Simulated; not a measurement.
# SiCs2F6, PBE: a self-consistent calculation at fixed positions

Program: an electronic-structure code (development build), plane waves with its own PAW datasets. The cell matches entry 1010285 of the Crystallography Open Database, at 0.993 times its volume per atom.

## Input

Lengths are in Å, energies in eV and positions fractional. Keys for the starting density, mixing and convergence are left out.

```yaml
crystal:
  lattice:
    - [0.0, 4.434684, 4.434684]
    - [4.434684, 0.0, 4.434684]
    - [4.434684, 4.434684, 0.0]
  atoms:
    - { symbol: Si, position: [0.0, 0.0, 0.0] }
    - { symbol: Cs, position: [0.25, 0.25, 0.25] }
    - { symbol: Cs, position: [0.75, 0.75, 0.75] }
    - { symbol: F, position: [0.79, 0.21, 0.21] }
    - { symbol: F, position: [0.21, 0.79, 0.21] }
    - { symbol: F, position: [0.21, 0.79, 0.79] }
    - { symbol: F, position: [0.79, 0.21, 0.79] }
    - { symbol: F, position: [0.21, 0.21, 0.79] }
    - { symbol: F, position: [0.79, 0.79, 0.21] }
kpoints:
  mp_grid: { grid: [4, 4, 4], shift: [0.0, 0.0, 0.0] }
magnetization:
  spin_polarized: false
scf:
  occupations: { method: fermi_dirac }
  lower_state_search: "off"
hamiltonian:
  pseudopotentials: { kind: paw }
  xc: pbe
basis:
  ecutwfc: 420
```

## Result

- Free energy: -16838.0216 eV per cell, -1870.8913 eV per atom (its zero depends on the PAW datasets)
- Energy extrapolated to zero smearing: -16838.0216 eV per cell
- Valence electrons: 64
- k-points at the start of the run: 8
- Spin: not polarised

Electrons near each atom are the smooth valence density's integral over a sphere (radii in Å: Si 1.40, Cs 1.40, F 0.96). The spheres may overlap, only waves up to 11 Å⁻¹ are summed, and the values aren't ionic charges.

| Atom | Electrons |
|---|---|
| Si 1 | 4.78 |
| Cs 2 | 6.70 |
| Cs 3 | 6.70 |
| F 4 | 6.70 |
| F 5 | 6.70 |
| F 6 | 6.70 |
| F 7 | 6.70 |
| F 8 | 6.70 |
| F 9 | 6.70 |

Long-wave Fourier components of the smooth valence density, as its integral over the cell times exp(-iG·r), in electrons:

| h k l | d, Å | Re | Im |
|---|---|---|---|
| 0 0 1 | 5.121 | 11.9 | 0.00 |
| 0 1 0 | 5.121 | 11.9 | 0.00 |
| 1 0 0 | 5.121 | 11.9 | 0.00 |
| 1 1 1 | 5.121 | 11.9 | 0.00 |
| 0 1 1 | 4.435 | 5.58 | 0.00 |
| 1 0 1 | 4.435 | 5.58 | 0.00 |
| 1 1 0 | 4.435 | 5.58 | 0.00 |
| 1 2 1 | 3.136 | -1.00 | 0.00 |
| 2 1 1 | 3.136 | -1.00 | 0.00 |
| 0 1 -1 | 3.136 | -1.00 | 0.00 |
| 1 0 -1 | 3.136 | -1.00 | 0.00 |
| 1 1 2 | 3.136 | -1.00 | 0.00 |
| 1 -1 0 | 3.136 | -1.00 | 0.00 |
| 0 1 2 | 2.674 | -1.42 | 0.00 |

This state isn't known to be the ground state.
